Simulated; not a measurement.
# Si4F8, r2SCAN: a self-consistent calculation at fixed positions

Program: an electronic-structure code (development build), plane waves with its own PAW datasets. The cell is a known structure type with other elements put in, then strained and with its atoms displaced. It was generated, and needn't be a real material.

## Input

Lengths are in Å, energies in eV and positions fractional. Keys for the starting density, mixing and convergence are left out.

```yaml
crystal:
  lattice:
    - [4.621805, -0.053364, -0.02888]
    - [-0.058789, 5.26316, -0.03977]
    - [-0.051271, -0.064089, 8.008244]
  atoms:
    - { symbol: Si, position: [0.226876, 0.003565, 0.121542] }
    - { symbol: Si, position: [0.276192, 0.999523, 0.628168] }
    - { symbol: Si, position: [0.747052, 0.472587, 0.857584] }
    - { symbol: Si, position: [0.771532, 0.504281, 0.380733] }
    - { symbol: F, position: [0.970691, 0.068641, 0.985077] }
    - { symbol: F, position: [0.539931, 0.940642, 0.4841] }
    - { symbol: F, position: [0.473166, 0.400773, 0.009511] }
    - { symbol: F, position: [0.055314, 0.602475, 0.509211] }
    - { symbol: F, position: [0.08079, 0.262682, 0.28478] }
    - { symbol: F, position: [0.447097, 0.757236, 0.770632] }
    - { symbol: F, position: [0.553914, 0.246871, 0.720227] }
    - { symbol: F, position: [0.910248, 0.757894, 0.220159] }
kpoints:
  mp_grid: { grid: [4, 4, 3], shift: [0.0, 0.5, 0.0] }
magnetization:
  spin_polarized: false
scf:
  occupations: { method: fermi_dirac, width: 0.0363 }
  lower_state_search: "off"
hamiltonian:
  pseudopotentials: { kind: paw }
  xc: r2scan
basis:
  ecutwfc: 500
```

## Result

- Free energy: -9036.5388 eV per cell, -753.0449 eV per atom (its zero depends on the PAW datasets)
- Energy extrapolated to zero smearing: -9036.5388 eV per cell
- Valence electrons: 72
- k-points at the start of the run: 24
- Spin: not polarised

Electrons near each atom are the smooth valence density's integral over a sphere (radii in Å: Si 1.40, F 0.96). The spheres may overlap, only waves up to 11 Å⁻¹ are summed, and the values aren't ionic charges.

| Atom | Electrons |
|---|---|
| Si 1 | 3.84 |
| Si 2 | 3.85 |
| Si 3 | 3.49 |
| Si 4 | 3.55 |
| F 5 | 6.80 |
| F 6 | 6.77 |
| F 7 | 6.73 |
| F 8 | 6.77 |
| F 9 | 6.71 |
| F 10 | 6.73 |
| F 11 | 6.79 |
| F 12 | 6.72 |

Long-wave Fourier components of the smooth valence density, as its integral over the cell times exp(-iG·r), in electrons:

| h k l | d, Å | Re | Im |
|---|---|---|---|
| 0 0 1 | 8.007 | -0.85 | 0.39 |
| 0 1 0 | 5.262 | 1.78 | -0.56 |
| 1 0 0 | 4.621 | -1.06 | -0.20 |
| 0 1 -1 | 4.429 | -0.05 | -8.38 |
| 0 1 1 | 4.366 | 0.45 | -7.46 |
| 1 0 -1 | 4.025 | 0.06 | 21.0 |
| 0 0 2 | 4.003 | 1.08 | 0.53 |
| 1 0 1 | 3.980 | 0.69 | -18.8 |
| 1 -1 0 | 3.512 | 0.96 | -2.00 |
| 1 1 0 | 3.433 | -1.87 | 2.16 |
| 1 -1 1 | 3.217 | 20.2 | -10.4 |
| 1 -1 -1 | 3.215 | 19.1 | 8.28 |
| 0 1 -2 | 3.211 | -0.06 | 1.08 |
| 1 1 -1 | 3.178 | 17.6 | -10.7 |

This state isn't known to be the ground state.
